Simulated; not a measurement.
# IrO4, RPBE +U with spin-orbit coupling: a self-consistent calculation at fixed positions

Program: an electronic-structure code (development build), plane waves with its own PAW datasets. The cell is a known structure type with other elements put in, at an estimated volume. It was generated, and needn't be a real material.

## Input

Lengths are in Å, energies in eV and positions fractional. Keys for the starting density, mixing and convergence are left out.

```yaml
crystal:
  lattice:
    - [3.510951, 0.0, 0.0]
    - [0.0, 3.510951, 0.0]
    - [0.0, 0.0, 3.510951]
  atoms:
    - { symbol: Ir, position: [0.0, 0.0, 0.0], spin: 1, spin_axis: [0.0, 0.0, 1.0] }
    - { symbol: O, position: [0.5, 0.5, 0.5] }
    - { symbol: O, position: [0.0, 0.5, 0.5] }
    - { symbol: O, position: [0.5, 0.0, 0.5] }
    - { symbol: O, position: [0.5, 0.5, 0.0] }
kpoints:
  mp_grid: { grid: [5, 5, 5], shift: [0.5, 0.5, 0.5] }
magnetization:
  noncollinear: true
  spin_orbit: true
scf:
  occupations: { method: fermi_dirac }
hamiltonian:
  pseudopotentials: { kind: paw_fr }
  xc: rpbe
  hubbard:
    projectors: all-electron-ortho-atomic
    sites: [{ species: Ir, l: d, u_eff: 1.28 }]
basis:
  ecutwfc: 420
```

## Result

- Free energy: -14238.6049 eV per cell, -2847.7210 eV per atom (its zero depends on the PAW datasets)
- Energy extrapolated to zero smearing: -14238.5638 eV per cell
- Valence electrons: 41
- k-points at the start of the run: 18
- Spin: spinor wavefunctions, with every site's spin moment under 0.01 μB

Electrons near each atom are the smooth valence density's integral over a sphere (radii in Å: Ir 1.40, O 0.95). The spheres may overlap, only waves up to 11 Å⁻¹ are summed, and the values aren't ionic charges.

| Atom | Electrons |
|---|---|
| Ir 1 | 15.30 |
| O 2 | 5.47 |
| O 3 | 5.47 |
| O 4 | 5.47 |
| O 5 | 5.47 |

Eigenvalues of the Hubbard occupation matrices (spin and orbital together):

- Ir 1 5d: 0.47 0.47 0.62 0.63 0.63 0.64 0.95 0.95 0.95 0.95

Long-wave Fourier components of the smooth valence density, as its integral over the cell times exp(-iG·r), in electrons:

| h k l | d, Å | Re | Im |
|---|---|---|---|
| 0 0 1 | 3.511 | 1.98 | 0.00 |
| 0 1 0 | 3.511 | 1.98 | 0.00 |
| 1 0 0 | 3.511 | 1.98 | 0.00 |
| 0 1 1 | 2.483 | 7.79 | 0.00 |
| 0 1 -1 | 2.483 | 7.79 | 0.00 |
| 1 0 1 | 2.483 | 7.79 | 0.00 |
| 1 0 -1 | 2.483 | 7.79 | 0.00 |
| 1 1 0 | 2.483 | 7.79 | 0.00 |
| 1 -1 0 | 2.483 | 7.79 | 0.00 |
| 1 1 1 | 2.027 | 11.9 | 0.00 |
| 1 1 -1 | 2.027 | 11.9 | 0.00 |
| 1 -1 1 | 2.027 | 11.9 | 0.00 |
| 1 -1 -1 | 2.027 | 11.9 | 0.00 |
| 0 0 2 | 1.756 | 14.1 | 0.00 |

This state isn't known to be the ground state.
